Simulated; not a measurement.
# NiPt2Mo, PBE: a self-consistent calculation at fixed positions

Program: an electronic-structure code (development build), plane waves with its own PAW datasets. The cell is a known structure type with other elements put in, then strained and with its atoms displaced. It was generated, and needn't be a real material.

## Input

Lengths are in Å, energies in eV and positions fractional. Keys for the starting density, mixing and convergence are left out.

```yaml
crystal:
  lattice:
    - [3.894772, 0.008049, -0.002193]
    - [0.008049, 3.901457, 0.045313]
    - [-0.002151, 0.044447, 3.820825]
  atoms:
    - { symbol: Ni, position: [0.425946, 0.503435, 0.019392] }
    - { symbol: Pt, position: [0.943649, 0.520612, 0.487626] }
    - { symbol: Pt, position: [0.472246, 0.901407, 0.583071] }
    - { symbol: Mo, position: [0.999203, 0.03433, 0.968261] }
kpoints:
  mp_grid: { grid: [5, 5, 5], shift: [0.0, 0.0, 0.5] }
magnetization:
  spin_polarized: false
scf:
  occupations: { method: fermi_dirac, width: 0.0447 }
  lower_state_search: "off"
hamiltonian:
  pseudopotentials: { kind: paw }
  xc: pbe
basis:
  ecutwfc: 420
```

## Result

- Free energy: -35840.2819 eV per cell, -8960.0705 eV per atom (its zero depends on the PAW datasets)
- Energy extrapolated to zero smearing: -35840.2647 eV per cell
- Valence electrons: 68
- k-points at the start of the run: 63
- Spin: not polarised

Electrons near each atom are the smooth valence density's integral over a sphere (radii in Å: Ni 1.38, Pt 1.40, Mo 1.40). The spheres may overlap, only waves up to 11 Å⁻¹ are summed, and the values aren't ionic charges.

| Atom | Electrons |
|---|---|
| Ni 1 | 18.05 |
| Pt 2 | 17.33 |
| Pt 3 | 17.49 |
| Mo 4 | 12.81 |

Long-wave Fourier components of the smooth valence density, as its integral over the cell times exp(-iG·r), in electrons:

| h k l | d, Å | Re | Im |
|---|---|---|---|
| 0 1 0 | 3.901 | -8.06 | 7.61 |
| 1 0 0 | 3.895 | -4.50 | -4.47 |
| 0 0 1 | 3.820 | -0.06 | 5.56 |
| 1 1 0 | 2.762 | 1.88 | -5.19 |
| 0 1 1 | 2.761 | -5.87 | 0.35 |
| 1 -1 0 | 2.750 | 0.54 | 7.27 |
| 1 0 -1 | 2.729 | -5.96 | -4.90 |
| 1 0 1 | 2.726 | -5.14 | -10.5 |
| 0 1 -1 | 2.698 | -1.11 | -14.9 |
| 1 1 1 | 2.255 | 30.9 | 7.91 |
| 1 -1 -1 | 2.251 | 29.4 | 10.3 |
| 1 1 -1 | 2.222 | 23.6 | 12.4 |
| 1 -1 1 | 2.214 | 25.8 | 3.99 |
| 0 2 0 | 1.950 | 21.8 | 1.99 |

This state isn't known to be the ground state.
